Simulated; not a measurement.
# P4Si2Mg2, a composed functional: a self-consistent calculation at fixed positions

Program: an electronic-structure code (development build), plane waves with its own PAW datasets. The cell is strained, with displaced atoms. It was generated, and needn't be a real material.

## Input

Lengths are in Å, energies in eV and positions fractional. Keys for the starting density, mixing and convergence are left out.

```yaml
crystal:
  lattice:
    - [0.078336, 5.539621, -0.09525]
    - [5.967362, 0.078336, -0.089182]
    - [3.101443, 2.892919, -5.04276]
  atoms:
    - { symbol: P, position: [0.682815, 0.123859, 0.241111] }
    - { symbol: P, position: [0.857723, 0.866755, 0.775464] }
    - { symbol: P, position: [0.124115, 0.621224, 0.19848] }
    - { symbol: P, position: [0.355983, 0.30427, 0.754055] }
    - { symbol: Si, position: [0.030446, 0.018162, 0.007702] }
    - { symbol: Si, position: [0.743046, 0.259351, 0.471363] }
    - { symbol: Mg, position: [0.24612, 0.733788, 0.525214] }
    - { symbol: Mg, position: [0.520896, 0.499718, 0.994466] }
kpoints:
  mp_grid: { grid: [2, 2, 2], shift: [0, 0, 0] }
magnetization:
  spin_polarized: false
scf:
  occupations: { method: fermi_dirac }
hamiltonian:
  pseudopotentials: { kind: paw }
  xc: { preset: r2scan0, exx: 0.177 }
basis:
  ecutwfc: 500
```

## Result

The hybrid ran on the mesh above. Its free energy and density were then corrected to a 4×4×4 mesh, by adding the change that an r2SCAN run showed between the two meshes.

- Free energy: -8167.7426 eV per cell, -1020.9678 eV per atom (its zero depends on the PAW datasets)
- Valence electrons: 48
- k-points at the start of the run: 8
- Spin: not polarised

Electrons near each atom are the smooth valence density's integral over a sphere (radii in Å: P 1.39, Si 1.40, Mg 1.40). The spheres may overlap, only waves up to 11 Å⁻¹ are summed, and the values aren't ionic charges.

| Atom | Electrons |
|---|---|
| P 1 | 4.92 |
| P 2 | 4.59 |
| P 3 | 4.74 |
| P 4 | 5.11 |
| Si 5 | 4.04 |
| Si 6 | 3.56 |
| Mg 7 | 9.00 |
| Mg 8 | 9.32 |

Long-wave Fourier components of the smooth valence density, as its integral over the cell times exp(-iG·r), in electrons:

| h k l | d, Å | Re | Im |
|---|---|---|---|
| 0 1 1 | 5.177 | -6.64 | -4.59 |
| 0 1 0 | 5.041 | -5.88 | 5.01 |
| 0 0 1 | 4.947 | 2.14 | 1.30 |
| 1 0 1 | 4.902 | -2.57 | 5.19 |
| 1 0 0 | 4.763 | -4.82 | -4.73 |
| 1 1 1 | 4.112 | 0.01 | -2.92 |
| 1 -1 0 | 4.005 | 0.03 | -0.36 |
| 1 1 2 | 3.236 | 18.3 | -9.80 |
| 1 -1 1 | 3.119 | 17.3 | 5.55 |
| 1 -1 -1 | 3.106 | 14.8 | -8.38 |
| 1 1 0 | 3.093 | 15.5 | 7.08 |
| 0 2 1 | 2.982 | 9.44 | -1.84 |
| 0 1 2 | 2.924 | -4.85 | 6.96 |
| 1 0 2 | 2.876 | -9.61 | -6.57 |

This state isn't known to be the ground state.
